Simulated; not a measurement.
# TeRb2Cl6, PBEsol: a self-consistent calculation at fixed positions

Program: an electronic-structure code (development build), plane waves with its own PAW datasets. The cell is disordered. It was generated, and needn't be a real material.

## Input

Lengths are in Å, energies in eV and positions fractional. Keys for the starting density, mixing and convergence are left out.

```yaml
crystal:
  lattice:
    - [6.960048, 0.671472, 0.581749]
    - [-0.388394, 5.635423, 0.282275]
    - [0.318398, 0.281976, 7.78526]
  atoms:
    - { symbol: Te, position: [0.365711, 0.775473, 0.75998] }
    - { symbol: Rb, position: [0.272922, 0.301788, 0.468831] }
    - { symbol: Rb, position: [0.727375, 0.301936, 0.807102] }
    - { symbol: Cl, position: [0.901675, 0.843421, 0.544331] }
    - { symbol: Cl, position: [0.966431, 0.789517, 0.912491] }
    - { symbol: Cl, position: [0.659732, 0.793102, 0.160925] }
    - { symbol: Cl, position: [0.769585, 0.401893, 0.351818] }
    - { symbol: Cl, position: [0.977867, 0.071392, 0.173562] }
    - { symbol: Cl, position: [0.185846, 0.456204, 0.047963] }
kpoints:
  mp_grid: { grid: [3, 3, 3], shift: [0.5, 0.0, 0.0] }
magnetization:
  spin_polarized: false
scf:
  occupations: { method: gaussian, width: 0.0301 }
  lower_state_search: "off"
hamiltonian:
  pseudopotentials: { kind: paw }
  xc: pbesol
basis:
  ecutwfc: 420
```

## Result

- Free energy: -19703.0960 eV per cell, -2189.2329 eV per atom (its zero depends on the PAW datasets)
- Energy extrapolated to zero smearing: -19703.0960 eV per cell
- Valence electrons: 76
- k-points at the start of the run: 14
- Spin: not polarised

Electrons near each atom are the smooth valence density's integral over a sphere (radii in Å: Te 1.40, Rb 1.40, Cl 1.28). The spheres may overlap, only waves up to 11 Å⁻¹ are summed, and the values aren't ionic charges.

| Atom | Electrons |
|---|---|
| Te 1 | 13.85 |
| Rb 2 | 7.43 |
| Rb 3 | 7.43 |
| Cl 4 | 6.05 |
| Cl 5 | 6.00 |
| Cl 6 | 6.00 |
| Cl 7 | 6.01 |
| Cl 8 | 5.94 |
| Cl 9 | 6.03 |

Long-wave Fourier components of the smooth valence density, as the integral over the cell of the density times exp(-iG·r), in electrons:

| h k l | d, Å | Re | Im |
|---|---|---|---|
| 0 0 1 | 7.709 | 3.84 | 7.21 |
| 1 0 0 | 6.958 | 5.49 | 0.88 |
| 0 1 0 | 5.635 | -1.18 | 8.80 |
| 1 0 1 | 5.519 | 11.4 | -8.37 |
| 1 0 -1 | 4.872 | -5.57 | 8.89 |
| 0 1 1 | 4.733 | -12.1 | 8.22 |
| 1 1 0 | 4.425 | 7.42 | -1.09 |
| 0 1 -1 | 4.386 | 12.3 | 4.71 |
| 1 -1 0 | 4.335 | 0.84 | 6.27 |
| 1 1 1 | 4.097 | 4.71 | 13.0 |
| 0 0 2 | 3.855 | -6.29 | 2.46 |
| 1 -1 1 | 3.805 | -2.49 | -9.72 |
| 1 -1 -1 | 3.752 | -7.81 | 21.5 |
| 1 1 -1 | 3.622 | 0.76 | -11.0 |

This state isn't known to be the ground state.
